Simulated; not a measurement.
# Cr2O6Sr2, PBE +U: a self-consistent calculation at fixed positions

Program: an electronic-structure code (development build), plane waves with its own PAW datasets. The cell is a known structure type with other elements put in, at an estimated volume. It was generated, and needn't be a real material.

## Input

Lengths are in Å, energies in eV and positions fractional. Keys for the starting density, mixing and convergence are left out.

```yaml
crystal:
  lattice:
    - [0.0, 3.77184614, 3.77184614]
    - [3.77184614, 0.0, 3.77184614]
    - [3.77184614, 3.77184614, 0.0]
  atoms:
    - { symbol: Cr, position: [0.0, 0.0, 0.0], spin: 2.0 }
    - { symbol: Cr, position: [0.5, 0.5, 0.5], spin: 2.0 }
    - { symbol: O, position: [0.75, 0.25, 0.25] }
    - { symbol: O, position: [0.25, 0.75, 0.75] }
    - { symbol: O, position: [0.25, 0.75, 0.25] }
    - { symbol: O, position: [0.75, 0.25, 0.75] }
    - { symbol: O, position: [0.25, 0.25, 0.75] }
    - { symbol: O, position: [0.75, 0.75, 0.25] }
    - { symbol: Sr, position: [0.25, 0.25, 0.25] }
    - { symbol: Sr, position: [0.75, 0.75, 0.75] }
kpoints:
  mp_grid: { grid: [4, 4, 4], shift: [0.0, 0.0, 0.0] }
magnetization:
  spin_polarized: true
scf:
  occupations: { method: fermi_dirac }
hamiltonian:
  pseudopotentials: { kind: paw }
  xc: pbe
  hubbard:
    projectors: all-electron-ortho-atomic
    sites: [{ species: Cr, l: d, u_eff: 5.67 }]
basis:
  ecutwfc: 420
```

## Result

- Free energy: -17247.4809 eV per cell, -1724.7481 eV per atom (its zero depends on the PAW datasets)
- Energy extrapolated to zero smearing: -17247.3673 eV per cell
- Valence electrons: 84
- k-points at the start of the run: 8
- Spin: collinear
- Total spin moment of the cell: about 4.0 μB

Electrons near each atom are the smooth valence density's integral over a sphere (radii in Å: Cr 1.40, O 0.95, Sr 1.40). The spheres may overlap, only waves up to 11 Å⁻¹ are summed, and the values aren't ionic charges. The spin moments are the program's own, from other spheres that don't overlap.

| Atom | Electrons | Spin moment, μB |
|---|---|---|
| Cr 1 | 14.95 | 2.02 |
| Cr 2 | 14.95 | 2.02 |
| O 3 | 5.77 | -0.15 |
| O 4 | 5.77 | -0.15 |
| O 5 | 5.77 | -0.15 |
| O 6 | 5.77 | -0.15 |
| O 7 | 5.77 | -0.15 |
| O 8 | 5.77 | -0.15 |
| Sr 9 | 8.14 | 0.00 |
| Sr 10 | 8.14 | 0.00 |

Long-wave Fourier components of the smooth valence density, as its integral over the cell times exp(-iG·r), in electrons:

| h k l | d, Å | Re | Im |
|---|---|---|---|
| 0 1 1 | 3.772 | 19.2 | 0.00 |
| 1 0 1 | 3.772 | 19.2 | 0.00 |
| 1 1 0 | 3.772 | 19.2 | 0.00 |
| 1 -1 0 | 2.667 | 16.6 | 0.00 |
| 0 1 -1 | 2.667 | 16.6 | 0.00 |
| 1 0 -1 | 2.667 | 16.6 | 0.00 |
| 1 1 2 | 2.667 | 16.6 | 0.00 |
| 1 2 1 | 2.667 | 16.6 | 0.00 |
| 2 1 1 | 2.667 | 16.6 | 0.00 |
| 0 0 2 | 2.178 | -11.7 | 0.00 |
| 0 2 0 | 2.178 | -11.7 | 0.00 |
| 2 0 0 | 2.178 | -11.7 | 0.00 |
| 2 2 2 | 2.178 | -11.7 | 0.00 |
| 0 2 2 | 1.886 | 32.9 | 0.00 |

This state isn't known to be the ground state.
